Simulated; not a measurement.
# CuSmO2, PBE with spin-orbit coupling: a self-consistent calculation at fixed positions

Program: an electronic-structure code (development build), plane waves with its own PAW datasets. The cell is strained, with displaced atoms. It was generated, and needn't be a real material.

## Input

Lengths are in Å, energies in eV and positions fractional. Keys for the starting density, mixing and convergence are left out.

```yaml
crystal:
  lattice:
    - [1.880545, 3.262686, -0.005486]
    - [-1.882768, 3.26397, 0.000444]
    - [-0.008483, -2.180081, 5.8582]
  atoms:
    - { symbol: Cu, position: [0.032482, 0.976501, 0.994966], spin: 1, spin_axis: [-0.3057, -0.85054, -0.42793] }
    - { symbol: Sm, position: [0.482758, 0.547665, 0.513297], spin: 5, spin_axis: [-0.3057, -0.85054, -0.42793] }
    - { symbol: O, position: [0.10191, 0.149757, 0.320376] }
    - { symbol: O, position: [0.898725, 0.90135, 0.682717] }
kpoints:
  mp_grid: { grid: [6, 6, 3], shift: [0.5, 0.5, 0.0] }
magnetization:
  noncollinear: true
  spin_orbit: true
scf:
  occupations: { method: fermi_dirac }
hamiltonian:
  pseudopotentials: { kind: paw_fr }
  xc: pbe
basis:
  ecutwfc: 420
```

## Result

- Free energy: -16016.8882 eV per cell, -4004.2221 eV per atom (its zero depends on the PAW datasets)
- Energy extrapolated to zero smearing: -16016.8086 eV per cell
- Valence electrons: 47
- k-points at the start of the run: 108
- Spin: spinor wavefunctions
- Total spin moment of the cell: about (-0.6, -4.4, -2.1) μB

Electrons near each atom are the smooth valence density's integral over a sphere (radii in Å: Cu 1.40, Sm 1.40, O 0.95). The spheres may overlap, only waves up to 11 Å⁻¹ are summed, and the values aren't ionic charges. The spin moments are the program's own, under a smooth weight round each atom that overlaps its neighbours', so an atom can show some of a neighbour's spin and they needn't add up to the total.

| Atom | Electrons | Spin moment (x, y, z), μB |
|---|---|---|
| Cu 1 | 18.79 | 0.01, 0.07, 0.04 |
| Sm 2 | 13.69 | -0.60, -4.36, -2.09 |
| O 3 | 5.63 | 0.00, 0.03, 0.01 |
| O 4 | 5.68 | 0.00, 0.00, 0.00 |

Long-wave Fourier components of the smooth valence density, as its integral over the cell times exp(-iG·r), in electrons:

| h k l | d, Å | Re | Im |
|---|---|---|---|
| 0 0 1 | 5.856 | -0.33 | 1.67 |
| 1 1 -1 | 3.209 | 13.5 | -1.53 |
| 0 1 0 | 3.208 | 12.6 | 3.85 |
| 1 0 0 | 3.203 | 13.0 | -4.03 |
| 1 0 -1 | 3.059 | 24.8 | -1.72 |
| 1 1 0 | 3.058 | 24.6 | -2.73 |
| 0 1 -1 | 3.055 | 26.2 | -0.67 |
| 0 0 2 | 2.928 | 17.0 | -0.40 |
| 1 1 -2 | 2.621 | 14.2 | -0.82 |
| 0 1 1 | 2.621 | 12.8 | 0.90 |
| 1 0 1 | 2.613 | 13.8 | -2.05 |
| 1 0 -2 | 2.394 | -1.41 | -5.41 |
| 1 1 1 | 2.389 | -0.72 | 2.78 |
| 0 1 -2 | 2.388 | -1.27 | 3.01 |

This state isn't known to be the ground state. An open f shell has many self-consistent states, and a run often ends in a higher one.
